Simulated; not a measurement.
# Cl12Ir4, PBE: a self-consistent calculation at fixed positions

Program: an electronic-structure code (development build), plane waves with its own PAW datasets. The cell is strained, with displaced atoms. It was generated, and needn't be a real material.

## Input

Lengths are in Å, energies in eV and positions fractional. Keys for the starting density, mixing and convergence are left out.

```yaml
crystal:
  lattice:
    - [-3.5835, 4.904783, -0.023771]
    - [3.526781, -0.090633, 10.298739]
    - [3.363108, 4.748644, 0.011932]
  atoms:
    - { symbol: Cl, position: [0.261308, 0.069783, 0.469212] }
    - { symbol: Cl, position: [0.799685, 0.086373, 0.986094] }
    - { symbol: Cl, position: [0.951159, 0.417728, 0.803017] }
    - { symbol: Cl, position: [0.454544, 0.427741, 0.257951] }
    - { symbol: Cl, position: [0.753479, 0.930989, 0.574128] }
    - { symbol: Cl, position: [0.187675, 0.942014, 0.020379] }
    - { symbol: Cl, position: [0.004696, 0.564648, 0.218294] }
    - { symbol: Cl, position: [0.551114, 0.577947, 0.727619] }
    - { symbol: Ir, position: [0.040758, 0.073791, 0.220095] }
    - { symbol: Ir, position: [0.199337, 0.418397, 0.05215] }
    - { symbol: Ir, position: [0.959354, 0.932878, 0.790728] }
    - { symbol: Ir, position: [0.790083, 0.589205, 0.933006] }
    - { symbol: Cl, position: [0.341883, 0.244062, 0.8999] }
    - { symbol: Cl, position: [0.918564, 0.254075, 0.334271] }
    - { symbol: Cl, position: [0.661946, 0.747938, 0.10291] }
    - { symbol: Cl, position: [0.080751, 0.745912, 0.672398] }
kpoints:
  mp_grid: { grid: [3, 2, 4], shift: [0.0, 0.0, 0.0] }
magnetization:
  spin_polarized: false
scf:
  occupations: { method: fermi_dirac }
  lower_state_search: "off"
hamiltonian:
  pseudopotentials: { kind: paw }
  xc: pbe
basis:
  ecutwfc: 420
```

## Result

- Free energy: -60699.4907 eV per cell, -3793.7182 eV per atom (its zero depends on the PAW datasets)
- Energy extrapolated to zero smearing: -60699.4895 eV per cell
- Valence electrons: 152
- k-points at the start of the run: 14
- Spin: not polarised

Electrons near each atom are the smooth valence density's integral over a sphere (radii in Å: Cl 1.28, Ir 1.40). The spheres may overlap, only waves up to 11 Å⁻¹ are summed, and the values aren't ionic charges.

| Atom | Electrons |
|---|---|
| Cl 1 | 6.49 |
| Cl 2 | 6.32 |
| Cl 3 | 6.26 |
| Cl 4 | 6.38 |
| Cl 5 | 6.71 |
| Cl 6 | 6.59 |
| Cl 7 | 6.29 |
| Cl 8 | 6.44 |
| Ir 9 | 16.50 |
| Ir 10 | 16.27 |
| Ir 11 | 16.68 |
| Ir 12 | 16.49 |
| Cl 13 | 6.29 |
| Cl 14 | 6.46 |
| Cl 15 | 6.33 |
| Cl 16 | 6.48 |

Long-wave Fourier components of the smooth valence density, as its integral over the cell times exp(-iG·r), in electrons:

| h k l | d, Å | Re | Im |
|---|---|---|---|
| 0 1 0 | 10.280 | 1.43 | -1.48 |
| 1 -1 0 | 5.560 | 42.5 | -0.62 |
| 1 0 0 | 5.532 | 43.2 | 2.24 |
| 0 1 1 | 5.338 | -39.1 | 0.27 |
| 0 0 1 | 5.319 | 38.3 | 1.99 |
| 0 2 0 | 5.140 | 35.4 | -2.61 |
| 1 0 1 | 4.823 | -4.30 | 0.41 |
| 1 -2 0 | 4.430 | 1.38 | -2.39 |
| 1 1 0 | 4.388 | -0.94 | -2.66 |
| 1 -1 1 | 4.370 | 28.5 | 1.54 |
| 1 1 1 | 4.363 | -25.2 | -0.06 |
| 0 2 1 | 4.312 | 1.12 | 0.37 |
| 0 1 -1 | 4.283 | 3.14 | -1.35 |
| 1 -2 1 | 3.521 | -4.30 | -2.02 |

This state isn't known to be the ground state.
